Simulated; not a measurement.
# Ba2Ti2O6, r2SCAN: a self-consistent calculation at fixed positions

Program: an electronic-structure code (development build), plane waves with its own PAW datasets. The cell matches entry 9015236 of the Crystallography Open Database, at 1.042 times its volume per atom.

## Input

Lengths are in Å, energies in eV and positions fractional. Keys for the starting density, mixing and convergence are left out.

```yaml
crystal:
  lattice:
    - [4.06994917, 4.05880826, 0.0]
    - [4.0477079, -4.05880826, 0.0]
    - [0.01112063, 0.01109022, 4.05879812]
  atoms:
    - { symbol: Ba, position: [0.0, 0.0, 0.0] }
    - { symbol: Ba, position: [0.5, 0.5, 0.0] }
    - { symbol: Ti, position: [0.4853, 0.0, 0.4853] }
    - { symbol: Ti, position: [0.9853, 0.5, 0.4853] }
    - { symbol: O, position: [0.0088, 0.5, 0.0185] }
    - { symbol: O, position: [0.5088, 0.0, 0.0185] }
    - { symbol: O, position: [0.26365, 0.75485, 0.5088] }
    - { symbol: O, position: [0.76365, 0.25485, 0.5088] }
    - { symbol: O, position: [0.26365, 0.24515, 0.5088] }
    - { symbol: O, position: [0.76365, 0.74515, 0.5088] }
kpoints:
  mp_grid: { grid: [3, 3, 5], shift: [0.0, 0.0, 0.0] }
magnetization:
  spin_polarized: false
scf:
  occupations: { method: fermi_dirac }
hamiltonian:
  pseudopotentials: { kind: paw }
  xc: r2scan
basis:
  ecutwfc: 500
```

## Result

- Free energy: -20367.6082 eV per cell, -2036.7608 eV per atom (its zero depends on the PAW datasets)
- Energy extrapolated to zero smearing: -20367.6082 eV per cell
- Valence electrons: 80
- k-points at the start of the run: 16
- Spin: not polarised

Electrons near each atom are the smooth valence density's integral over a sphere (radii in Å: Ba 1.40, Ti 1.40, O 0.95). The spheres may overlap, only waves up to 11 Å⁻¹ are summed, and the values aren't ionic charges.

| Atom | Electrons |
|---|---|
| Ba 1 | 7.41 |
| Ba 2 | 7.41 |
| Ti 3 | 11.67 |
| Ti 4 | 11.67 |
| O 5 | 5.73 |
| O 6 | 5.73 |
| O 7 | 5.73 |
| O 8 | 5.73 |
| O 9 | 5.73 |
| O 10 | 5.73 |

Long-wave Fourier components of the smooth valence density, as its integral over the cell times exp(-iG·r), in electrons:

| h k l | d, Å | Re | Im |
|---|---|---|---|
| 0 0 1 | 4.059 | -17.1 | -1.70 |
| 1 1 0 | 4.059 | -17.1 | -1.70 |
| 1 -1 0 | 4.059 | -17.1 | -1.70 |
| 1 1 1 | 2.874 | 11.2 | 4.69 |
| 1 -1 1 | 2.874 | 11.2 | 4.69 |
| 2 0 0 | 2.874 | 11.2 | 4.69 |
| 1 1 -1 | 2.866 | 11.2 | 0.00 |
| 1 -1 -1 | 2.866 | 11.2 | 0.00 |
| 0 2 0 | 2.866 | 11.2 | 0.00 |
| 2 0 1 | 2.350 | 14.4 | -8.30 |
| 2 0 -1 | 2.341 | 14.4 | -2.78 |
| 0 2 1 | 2.341 | 14.4 | -2.78 |
| 0 2 -1 | 2.341 | 14.4 | 2.78 |
| 0 0 2 | 2.029 | 29.9 | -1.08 |

This state isn't known to be the ground state.
